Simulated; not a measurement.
# Be2C, PBE: a self-consistent calculation at fixed positions

Program: an electronic-structure code (development build), plane waves with its own PAW datasets. The cell matches entry 9009053 of the Crystallography Open Database, at 0.999 times its volume per atom.

## Input

Lengths are in Å, energies in eV and positions fractional. Keys for the starting density, mixing and convergence are left out.

```yaml
crystal:
  lattice:
    - [0.0, 2.164077, 2.164077]
    - [2.164077, 0.0, 2.164077]
    - [2.164077, 2.164077, 0.0]
  atoms:
    - { symbol: Be, position: [0.25, 0.25, 0.25] }
    - { symbol: Be, position: [0.75, 0.75, 0.75] }
    - { symbol: C, position: [0.0, 0.0, 0.0] }
kpoints:
  mp_grid: { grid: [7, 7, 7], shift: [0.0, 0.0, 0.0] }
magnetization:
  spin_polarized: false
scf:
  occupations: { method: fermi_dirac }
  lower_state_search: "off"
hamiltonian:
  pseudopotentials: { kind: paw }
  xc: pbe
basis:
  ecutwfc: 420
```

## Result

- Free energy: -437.1706 eV per cell, -145.7235 eV per atom (its zero depends on the PAW datasets)
- Energy extrapolated to zero smearing: -437.1706 eV per cell
- Valence electrons: 8
- k-points at the start of the run: 20
- Spin: not polarised

Electrons near each atom are the smooth valence density's integral over a sphere (radii in Å: Be 1.31, C 1.06). The spheres may overlap, only waves up to 11 Å⁻¹ are summed, and the values aren't ionic charges.

| Atom | Electrons |
|---|---|
| Be 1 | 3.15 |
| Be 2 | 3.15 |
| C 3 | 4.17 |

Long-wave Fourier components of the smooth valence density, as its integral over the cell times exp(-iG·r), in electrons:

| h k l | d, Å | Re | Im |
|---|---|---|---|
| 0 0 1 | 2.499 | 2.00 | 0.00 |
| 0 1 0 | 2.499 | 2.00 | 0.00 |
| 1 0 0 | 2.499 | 2.00 | 0.00 |
| 1 1 1 | 2.499 | 2.00 | 0.00 |
| 0 1 1 | 2.164 | 1.15 | 0.00 |
| 1 0 1 | 2.164 | 1.15 | 0.00 |
| 1 1 0 | 2.164 | 1.15 | 0.00 |
| 0 1 -1 | 1.530 | 0.36 | 0.00 |
| 1 0 -1 | 1.530 | 0.36 | 0.00 |
| 1 1 2 | 1.530 | 0.36 | 0.00 |
| 1 2 1 | 1.530 | 0.36 | 0.00 |
| 1 -1 0 | 1.530 | 0.36 | 0.00 |
| 2 1 1 | 1.530 | 0.36 | 0.00 |
| 0 1 2 | 1.305 | 0.15 | 0.00 |

This state isn't known to be the ground state.
